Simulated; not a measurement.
# O4Ag4Rb4, r2SCAN: a self-consistent calculation at fixed positions

Program: an electronic-structure code (development build), plane waves with its own PAW datasets. The cell is disordered. It was generated, and needn't be a real material.

## Input

Lengths are in Å, energies in eV and positions fractional. Keys for the starting density, mixing and convergence are left out.

```yaml
crystal:
  lattice:
    - [7.413101, 0.142254, 0.286737]
    - [-1.173581, 6.930648, -0.923426]
    - [-0.768298, -0.507719, 6.197077]
  atoms:
    - { symbol: O, position: [0.80024, 0.496853, 0.828461] }
    - { symbol: O, position: [0.084317, 0.193122, 0.347509] }
    - { symbol: O, position: [0.940476, 0.932956, 0.986603] }
    - { symbol: O, position: [0.914091, 0.522562, 0.461047] }
    - { symbol: Ag, position: [0.251493, 0.498086, 0.53439] }
    - { symbol: Ag, position: [0.814988, 0.676274, 0.179089] }
    - { symbol: Ag, position: [0.489545, 0.141515, 0.933375] }
    - { symbol: Ag, position: [0.147456, 0.860446, 0.710834] }
    - { symbol: Rb, position: [0.260491, 0.817271, 0.212641] }
    - { symbol: Rb, position: [0.096957, 0.303579, 0.936382] }
    - { symbol: Rb, position: [0.596553, 0.252703, 0.465089] }
    - { symbol: Rb, position: [0.654704, 0.789163, 0.646373] }
kpoints:
  mp_grid: { grid: [3, 3, 3], shift: [0.0, 0.0, 0.5] }
magnetization:
  spin_polarized: false
scf:
  occupations: { method: gaussian, width: 0.041 }
  lower_state_search: "off"
hamiltonian:
  pseudopotentials: { kind: paw }
  xc: r2scan
basis:
  ecutwfc: 500
```

## Result

- Free energy: -45790.3920 eV per cell, -3815.8660 eV per atom (its zero depends on the PAW datasets)
- Energy extrapolated to zero smearing: -45790.3903 eV per cell
- Valence electrons: 136
- k-points at the start of the run: 14
- Spin: not polarised

Electrons near each atom are the smooth valence density's integral over a sphere (radii in Å: O 0.95, Ag 1.40, Rb 1.40). The spheres may overlap, only waves up to 11 Å⁻¹ are summed, and the values aren't ionic charges.

| Atom | Electrons |
|---|---|
| O 1 | 5.38 |
| O 2 | 5.32 |
| O 3 | 5.39 |
| O 4 | 5.35 |
| Ag 5 | 17.90 |
| Ag 6 | 17.84 |
| Ag 7 | 17.92 |
| Ag 8 | 17.88 |
| Rb 9 | 7.48 |
| Rb 10 | 7.49 |
| Rb 11 | 7.48 |
| Rb 12 | 7.49 |

Long-wave Fourier components of the smooth valence density, as the integral over the cell of the density times exp(-iG·r), in electrons:

| h k l | d, Å | Re | Im |
|---|---|---|---|
| 1 0 0 | 7.283 | 12.6 | -10.2 |
| 0 1 0 | 6.861 | -4.96 | 12.2 |
| 0 0 1 | 6.111 | -1.26 | 11.3 |
| 1 -1 0 | 5.485 | -2.35 | -27.9 |
| 0 1 -1 | 5.110 | 20.6 | -15.9 |
| 1 0 -1 | 4.979 | -18.5 | 21.6 |
| 1 1 0 | 4.614 | -16.2 | 12.9 |
| 1 0 1 | 4.431 | 11.1 | 10.5 |
| 1 -1 1 | 4.242 | 7.22 | -32.0 |
| 0 1 1 | 4.161 | 25.9 | 4.75 |
| 1 1 -1 | 4.127 | -7.53 | -18.6 |
| 1 -1 -1 | 3.939 | 0.05 | -12.0 |
| 2 0 0 | 3.642 | -12.9 | -8.29 |
| 2 -1 0 | 3.473 | 35.4 | 15.0 |

This state isn't known to be the ground state.
